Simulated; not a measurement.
# P2B6, r2SCAN: a self-consistent calculation at fixed positions

Program: an electronic-structure code (development build), plane waves with its own PAW datasets. The cell is a known structure type with other elements put in, at an estimated volume. It was generated, and needn't be a real material.

## Input

Lengths are in Å, energies in eV and positions fractional. Keys for the starting density, mixing and convergence are left out.

```yaml
crystal:
  lattice:
    - [2.835578, 0.0, 0.0]
    - [1.417789, -8.360436, 0.0]
    - [0.0, 0.0, -2.841287]
  atoms:
    - { symbol: P, position: [0.17038, 0.65924, 0.75] }
    - { symbol: P, position: [0.82962, 0.34076, 0.25] }
    - { symbol: B, position: [0.29432, 0.41136, 0.75] }
    - { symbol: B, position: [0.70568, 0.58864, 0.25] }
    - { symbol: B, position: [0.42792, 0.14416, 0.25] }
    - { symbol: B, position: [0.57208, 0.85584, 0.75] }
    - { symbol: B, position: [0.07205, 0.8559, 0.25] }
    - { symbol: B, position: [0.92795, 0.1441, 0.75] }
kpoints:
  mp_grid: { grid: [6, 2, 6], shift: [0.5, 0.5, 0.5] }
magnetization:
  spin_polarized: false
scf:
  occupations: { method: fermi_dirac }
  lower_state_search: "off"
hamiltonian:
  pseudopotentials: { kind: paw }
  xc: r2scan
basis:
  ecutwfc: 500
```

## Result

- Free energy: -2445.2560 eV per cell, -305.6570 eV per atom (its zero depends on the PAW datasets)
- Energy extrapolated to zero smearing: -2445.2258 eV per cell
- Valence electrons: 28
- k-points at the start of the run: 18
- Spin: not polarised

Electrons near each atom are the smooth valence density's integral over a sphere (radii in Å: P 1.39, B 1.15). The spheres may overlap, only waves up to 11 Å⁻¹ are summed, and the values aren't ionic charges.

| Atom | Electrons |
|---|---|
| P 1 | 5.67 |
| P 2 | 5.67 |
| B 3 | 3.08 |
| B 4 | 3.08 |
| B 5 | 2.81 |
| B 6 | 2.81 |
| B 7 | 2.81 |
| B 8 | 2.81 |

Long-wave Fourier components of the smooth valence density, as its integral over the cell times exp(-iG·r), in electrons:

| h k l | d, Å | Re | Im |
|---|---|---|---|
| 0 1 0 | 8.360 | -2.61 | 0.00 |
| 0 2 0 | 4.180 | -2.54 | 0.00 |
| 1 0 0 | 2.796 | 0.78 | 0.00 |
| 1 1 0 | 2.796 | 0.77 | 0.00 |
| 0 3 0 | 2.787 | -1.17 | 0.00 |
| 0 1 1 | 2.690 | -1.07 | 0.00 |
| 0 1 -1 | 2.690 | 1.07 | 0.00 |
| 1 2 0 | 2.527 | -0.74 | 0.00 |
| 1 -1 0 | 2.527 | -0.74 | 0.00 |
| 0 2 1 | 2.350 | 0.04 | 0.00 |
| 0 2 -1 | 2.350 | -0.04 | 0.00 |
| 1 3 0 | 2.163 | -0.56 | 0.00 |
| 1 -2 0 | 2.163 | -0.59 | 0.00 |
| 0 4 0 | 2.090 | -3.37 | 0.00 |

This state isn't known to be the ground state.
